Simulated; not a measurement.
# Se4Lu2, a composed functional: a self-consistent calculation at fixed positions

Program: an electronic-structure code (development build), plane waves with its own PAW datasets. The system is an isolated atom, molecule or cluster in a periodic box.

## Input

Lengths are in Å, energies in eV and positions fractional. Keys for the starting density, mixing and convergence are left out.

```yaml
crystal:
  lattice:
    - [15.607309, 0.0, 0.0]
    - [0.0, 13.9061, 0.0]
    - [0.0, 0.0, 16.592383]
  atoms:
    - { symbol: Se, position: [0.535703513, 0.406788706, 0.485664346] }
    - { symbol: Lu, position: [0.383613309, 0.490348173, 0.518805081] }
    - { symbol: Se, position: [0.362448409, 0.505584362, 0.358617129] }
    - { symbol: Lu, position: [0.617758477, 0.575283867, 0.502646447] }
    - { symbol: Se, position: [0.637551591, 0.564086342, 0.659069806] }
    - { symbol: Se, position: [0.604171688, 0.593211294, 0.340930194] }
kpoints:
  mp_grid: { grid: [1, 1, 1], shift: [0.0, 0.0, 0.0] }
magnetization:
  spin_polarized: false
scf:
  occupations: { method: fermi_dirac, width: 0.0229 }
  lower_state_search: "off"
hamiltonian:
  pseudopotentials: { kind: paw }
  xc: { exchange: r2scan, correlation: pbesol }
basis:
  ecutwfc: 500
```

## Result

- Free energy: -51445.2398 eV per cell, -8574.2066 eV per atom (its zero depends on the PAW datasets)
- Energy extrapolated to zero smearing: -51445.2168 eV per cell
- Valence electrons: 114
- k-points at the start of the run: 1
- Spin: not polarised

Electrons near each atom are the smooth valence density's integral over a sphere (radii in Å: Se 1.40, Lu 1.40). The spheres may overlap, only waves up to 11 Å⁻¹ are summed, and the values aren't ionic charges.

| Atom | Electrons |
|---|---|
| Se 1 | 14.96 |
| Lu 2 | 22.72 |
| Se 3 | 14.81 |
| Lu 4 | 22.77 |
| Se 5 | 14.89 |
| Se 6 | 14.81 |

Long-wave Fourier components of the smooth valence density, as its integral over the cell times exp(-iG·r), in electrons:

| h k l | d, Å | Re | Im |
|---|---|---|---|
| 0 0 1 | 16.592 | -91.2 | -10.8 |
| 1 0 0 | 15.607 | -84.8 | 13.7 |
| 0 1 0 | 13.906 | -102 | 16.4 |
| 1 0 1 | 11.368 | 59.3 | 0.85 |
| 1 0 -1 | 11.368 | 78.7 | -16.8 |
| 0 1 1 | 10.658 | 83.8 | 0.05 |
| 0 1 -1 | 10.658 | 80.3 | -18.3 |
| 1 1 0 | 10.383 | 59.8 | -18.3 |
| 1 -1 0 | 10.383 | 91.4 | 1.15 |
| 1 1 1 | 8.802 | -42.4 | 1.10 |
| 1 1 -1 | 8.802 | -58.5 | 16.4 |
| 1 -1 1 | 8.802 | -61.0 | -7.52 |
| 1 -1 -1 | 8.802 | -84.8 | 6.85 |
| 0 0 2 | 8.296 | 44.3 | 11.9 |

This state isn't known to be the ground state.
